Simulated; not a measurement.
# Gd5O5, PBE: a self-consistent calculation at fixed positions

Program: an electronic-structure code (development build), plane waves with its own PAW datasets. The cell is a slab in vacuum. It was generated, and needn't be a real material.

## Input

Lengths are in Å, energies in eV and positions fractional. Keys for the starting density, mixing and convergence are left out.

```yaml
crystal:
  lattice:
    - [3.8526, 0.0, 0.0]
    - [1.924436, 3.344186, 0.0]
    - [0.0, 0.0, 25.56226]
  atoms:
    - { symbol: Gd, position: [0.163742, 0.07442, 0.043763] }
    - { symbol: Gd, position: [0.428978, 0.5313, 0.169362] }
    - { symbol: Gd, position: [0.795667, 0.783479, 0.287029] }
    - { symbol: Gd, position: [0.180491, 0.084728, 0.415588] }
    - { symbol: Gd, position: [0.364463, 0.45949, 0.541653] }
    - { symbol: O, position: [0.457089, 0.448699, 0.077267] }
    - { symbol: O, position: [0.808772, 0.816692, 0.193287] }
    - { symbol: O, position: [0.101345, 0.124472, 0.323986] }
    - { symbol: O, position: [0.473117, 0.439655, 0.445106] }
    - { symbol: O, position: [0.728901, 0.797361, 0.572363] }
kpoints:
  mp_grid: { grid: [5, 5, 1], shift: [0.0, 0.5, 0.0] }
magnetization:
  spin_polarized: false
scf:
  occupations: { method: fermi_dirac }
  lower_state_search: "off"
hamiltonian:
  pseudopotentials: { kind: paw }
  xc: pbe
basis:
  ecutwfc: 420
```

## Result

- Free energy: -49477.4930 eV per cell, -4947.7493 eV per atom (its zero depends on the PAW datasets)
- Energy extrapolated to zero smearing: -49475.4459 eV per cell
- Valence electrons: 120
- k-points at the start of the run: 13
- Spin: not polarised

Electrons near each atom are the smooth valence density's integral over a sphere (radii in Å: Gd 1.40, O 0.95). The spheres may overlap, only waves up to 11 Å⁻¹ are summed, and the values aren't ionic charges.

| Atom | Electrons |
|---|---|
| Gd 1 | 15.88 |
| Gd 2 | 16.00 |
| Gd 3 | 15.88 |
| Gd 4 | 15.93 |
| Gd 5 | 15.84 |
| O 6 | 5.63 |
| O 7 | 5.67 |
| O 8 | 5.61 |
| O 9 | 5.63 |
| O 10 | 5.57 |

Long-wave Fourier components of the smooth valence density, as its integral over the cell times exp(-iG·r), in electrons:

| h k l | d, Å | Re | Im |
|---|---|---|---|
| 0 0 1 | 25.562 | -17.2 | -55.3 |
| 0 0 2 | 12.781 | 17.0 | -14.5 |
| 0 0 3 | 8.521 | -8.91 | -4.73 |
| 0 0 4 | 6.391 | 5.85 | -17.6 |
| 0 0 5 | 5.112 | 8.39 | -0.89 |
| 0 0 6 | 4.260 | -8.21 | -16.7 |
| 0 0 7 | 3.652 | 26.5 | -16.3 |
| 0 1 0 | 3.344 | -2.13 | 2.00 |
| 1 0 0 | 3.339 | -8.33 | -18.4 |
| 1 1 0 | 3.338 | 6.60 | 0.38 |
| 0 1 1 | 3.316 | 10.9 | -3.13 |
| 0 1 -1 | 3.316 | -2.99 | 4.24 |
| 1 0 1 | 3.311 | 2.10 | -0.68 |
| 1 0 -1 | 3.311 | 3.52 | 2.73 |

This state isn't known to be the ground state.
